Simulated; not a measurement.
# Ni2Ti2I6, r2SCAN: a self-consistent calculation at fixed positions

Program: an electronic-structure code (development build), plane waves with its own PAW datasets. The cell is a known structure type with other elements put in, at an estimated volume. It was generated, and needn't be a real material.

## Input

Lengths are in Å, energies in eV and positions fractional. Keys for the starting density, mixing and convergence are left out.

```yaml
crystal:
  lattice:
    - [3.419853, -2.383062, -6.102506]
    - [0.0, 4.168245, -6.102506]
    - [4.565151, 2.383062, 6.102506]
  atoms:
    - { symbol: Ni, position: [0.353, 0.353, 0.059] }
    - { symbol: Ni, position: [0.647, 0.647, 0.941] }
    - { symbol: Ti, position: [0.142, 0.142, 0.426] }
    - { symbol: Ti, position: [0.858, 0.858, 0.574] }
    - { symbol: I, position: [0.555, 0.945, 0.75] }
    - { symbol: I, position: [0.25, 0.555, 0.75] }
    - { symbol: I, position: [0.945, 0.25, 0.75] }
    - { symbol: I, position: [0.445, 0.055, 0.25] }
    - { symbol: I, position: [0.75, 0.445, 0.25] }
    - { symbol: I, position: [0.055, 0.75, 0.25] }
kpoints:
  mp_grid: { grid: [3, 3, 3], shift: [0.0, 0.0, 0.0] }
magnetization:
  spin_polarized: false
scf:
  occupations: { method: fermi_dirac, width: 0.0332 }
  lower_state_search: "off"
hamiltonian:
  pseudopotentials: { kind: paw }
  xc: r2scan
basis:
  ecutwfc: 500
```

## Result

- Free energy: -61868.3404 eV per cell, -6186.8340 eV per atom (its zero depends on the PAW datasets)
- Energy extrapolated to zero smearing: -61868.3026 eV per cell
- Valence electrons: 162
- k-points at the start of the run: 6
- Spin: not polarised

Electrons near each atom are the smooth valence density's integral over a sphere (radii in Å: Ni 1.38, Ti 1.40, I 1.40). The spheres may overlap, only waves up to 11 Å⁻¹ are summed, and the values aren't ionic charges.

| Atom | Electrons |
|---|---|
| Ni 1 | 17.06 |
| Ni 2 | 17.06 |
| Ti 3 | 10.52 |
| Ti 4 | 10.52 |
| I 5 | 15.10 |
| I 6 | 15.10 |
| I 7 | 15.10 |
| I 8 | 15.10 |
| I 9 | 15.10 |
| I 10 | 15.10 |

Long-wave Fourier components of the smooth valence density, as its integral over the cell times exp(-iG·r), in electrons:

| h k l | d, Å | Re | Im |
|---|---|---|---|
| 0 0 1 | 6.750 | 12.6 | 0.00 |
| 1 0 0 | 6.103 | -7.25 | 0.00 |
| 1 1 -1 | 6.103 | -7.25 | 0.00 |
| 0 1 0 | 6.103 | -7.25 | 0.00 |
| 1 0 -1 | 5.410 | -22.2 | 0.00 |
| 1 1 0 | 5.410 | -22.2 | 0.00 |
| 0 1 -1 | 5.410 | -22.2 | 0.00 |
| 1 0 1 | 3.970 | -33.6 | 0.00 |
| 0 1 1 | 3.970 | -33.6 | 0.00 |
| 1 1 -2 | 3.970 | -33.6 | 0.00 |
| 2 1 -1 | 3.695 | 12.1 | 0.00 |
| 1 -1 0 | 3.695 | 12.1 | 0.00 |
| 1 2 -1 | 3.695 | 12.1 | 0.00 |
| 1 0 -2 | 3.422 | -1.29 | 0.00 |

This state isn't known to be the ground state.
